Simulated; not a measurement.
# FMg2Bi2, a composed functional with spin-orbit coupling: a self-consistent calculation at fixed positions

Program: an electronic-structure code (development build), plane waves with its own PAW datasets. The cell is a known structure type with other elements put in, then strained and with its atoms displaced. It was generated, and needn't be a real material.

## Input

Lengths are in Å, energies in eV and positions fractional. Keys for the starting density, mixing and convergence are left out.

```yaml
crystal:
  lattice:
    - [4.566721, 0.006082, -0.019774]
    - [-2.278094, 3.950407, 0.007294]
    - [-0.032029, -0.00485, 7.347827]
  atoms:
    - { symbol: F, position: [0.039658, 0.024937, 0.990587] }
    - { symbol: Mg, position: [0.333332, 0.672222, 0.615467] }
    - { symbol: Mg, position: [0.682639, 0.337272, 0.367873] }
    - { symbol: Bi, position: [0.336344, 0.662637, 0.244138] }
    - { symbol: Bi, position: [0.667292, 0.339857, 0.766063] }
kpoints:
  mp_grid: { grid: [3, 3, 1], shift: [0, 0, 0] }
magnetization:
  noncollinear: true
  spin_orbit: true
scf:
  occupations: { method: fermi_dirac }
hamiltonian:
  pseudopotentials: { kind: paw_fr }
  xc:
    exchange: pbe
    correlation: pbe
    exx: [{ coeff: 0.385, omega: 1.197 }, { coeff: 0.115 }]
basis:
  ecutwfc: 420
```

## Result

The hybrid ran on the mesh above. Its free energy and density were then corrected to a 5×5×3 mesh, by adding the change that a PBE run showed between the two meshes.

- Free energy: -29446.9835 eV per cell, -5889.3967 eV per atom (its zero depends on the PAW datasets)
- Valence electrons: 57
- k-points at the start of the run: 5
- Spin: spinor wavefunctions, with every site's spin moment under 0.01 μB

Electrons near each atom are the smooth valence density's integral over a sphere (radii in Å: F 0.96, Mg 1.40, Bi 1.40). The spheres may overlap, only waves up to 11 Å⁻¹ are summed, and the values aren't ionic charges.

| Atom | Electrons |
|---|---|
| F 1 | 6.63 |
| Mg 2 | 9.01 |
| Mg 3 | 9.02 |
| Bi 4 | 12.95 |
| Bi 5 | 12.85 |

Long-wave Fourier components of the smooth valence density, as its integral over the cell times exp(-iG·r), in electrons:

| h k l | d, Å | Re | Im |
|---|---|---|---|
| 0 0 1 | 7.348 | -4.40 | -0.38 |
| 1 0 0 | 3.959 | -11.3 | -1.08 |
| 0 1 0 | 3.953 | -12.2 | -0.64 |
| 1 -1 0 | 3.950 | -11.7 | -0.35 |
| 0 0 2 | 3.674 | -12.5 | 1.98 |
| 1 0 -1 | 3.497 | 16.5 | -1.04 |
| 1 -1 -1 | 3.489 | 3.89 | -2.45 |
| 0 1 -1 | 3.483 | 4.18 | -2.87 |
| 0 1 1 | 3.480 | 17.0 | -1.24 |
| 1 0 1 | 3.473 | 3.86 | -0.38 |
| 1 -1 1 | 3.469 | 18.6 | -0.83 |
| 1 0 -2 | 2.704 | 25.2 | -3.29 |
| 1 -1 -2 | 2.699 | -1.44 | 0.63 |
| 0 1 -2 | 2.693 | -0.96 | 0.51 |

This state isn't known to be the ground state.
